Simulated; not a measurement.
# C2B3Tb2Ni4, PBE: a self-consistent calculation at fixed positions

Program: an electronic-structure code (development build), plane waves with its own PAW datasets. The cell is a crystal's, with a point defect. It was generated, and needn't be a real material.

## Input

Lengths are in Å, energies in eV and positions fractional. Keys for the starting density, mixing and convergence are left out.

```yaml
crystal:
  lattice:
    - [-0.030801, 6.901961, -0.113915]
    - [3.372534, -0.0154, -0.015431]
    - [1.701291, 1.801666, -5.061941]
  atoms:
    - { symbol: C, position: [0.999094, 0.998673, 0.004618] }
    - { symbol: C, position: [0.502736, 0.001897, 0.996429] }
    - { symbol: B, position: [0.578247, 0.148183, 0.715395] }
    - { symbol: B, position: [0.429044, 0.864291, 0.284922] }
    - { symbol: B, position: [0.928285, 0.86289, 0.281891] }
    - { symbol: Tb, position: [0.248236, 0.500908, 0.999705] }
    - { symbol: Tb, position: [0.748117, 0.502628, 0.994758] }
    - { symbol: Ni, position: [0.368918, 0.245859, 0.499361] }
    - { symbol: Ni, position: [0.87912, 0.25046, 0.498076] }
    - { symbol: Ni, position: [0.124943, 0.755949, 0.496054] }
    - { symbol: Ni, position: [0.627249, 0.759843, 0.497488] }
kpoints:
  mp_grid: { grid: [3, 6, 4], shift: [0.5, 0.0, 0.5] }
magnetization:
  spin_polarized: false
scf:
  occupations: { method: fermi_dirac }
  lower_state_search: "off"
hamiltonian:
  pseudopotentials: { kind: paw }
  xc: pbe
basis:
  ecutwfc: 420
```

## Result

- Free energy: -44208.2188 eV per cell, -4018.9290 eV per atom (its zero depends on the PAW datasets)
- Energy extrapolated to zero smearing: -44207.4629 eV per cell
- Valence electrons: 127
- k-points at the start of the run: 36
- Spin: not polarised

Electrons near each atom are the smooth valence density's integral over a sphere (radii in Å: C 1.06, B 1.15, Tb 1.40, Ni 1.38). The spheres may overlap, only waves up to 11 Å⁻¹ are summed, and the values aren't ionic charges.

| Atom | Electrons |
|---|---|
| C 1 | 4.06 |
| C 2 | 4.48 |
| B 3 | 3.73 |
| B 4 | 3.67 |
| B 5 | 3.80 |
| Tb 6 | 17.13 |
| Tb 7 | 17.15 |
| Ni 8 | 18.19 |
| Ni 9 | 18.30 |
| Ni 10 | 18.02 |
| Ni 11 | 18.46 |

Long-wave Fourier components of the smooth valence density, as its integral over the cell times exp(-iG·r), in electrons:

| h k l | d, Å | Re | Im |
|---|---|---|---|
| 1 0 0 | 6.459 | -1.29 | 0.70 |
| 0 0 1 | 5.024 | -28.2 | -2.67 |
| 1 0 1 | 4.888 | -1.95 | -1.91 |
| 1 0 -1 | 3.423 | 0.79 | 2.20 |
| 2 0 1 | 3.296 | -16.0 | -2.33 |
| 2 0 0 | 3.230 | -17.3 | 0.41 |
| 0 1 1 | 3.206 | -17.8 | -1.43 |
| 0 1 0 | 3.188 | -14.5 | 1.27 |
| 1 -1 0 | 3.009 | -0.89 | -0.18 |
| 1 1 1 | 2.995 | 0.21 | -0.11 |
| 1 -1 -1 | 2.762 | -0.63 | 0.75 |
| 1 1 0 | 2.729 | -1.43 | 0.79 |
| 1 0 2 | 2.682 | 1.26 | -0.42 |
| 0 0 2 | 2.512 | 70.4 | 2.58 |

This state isn't known to be the ground state.
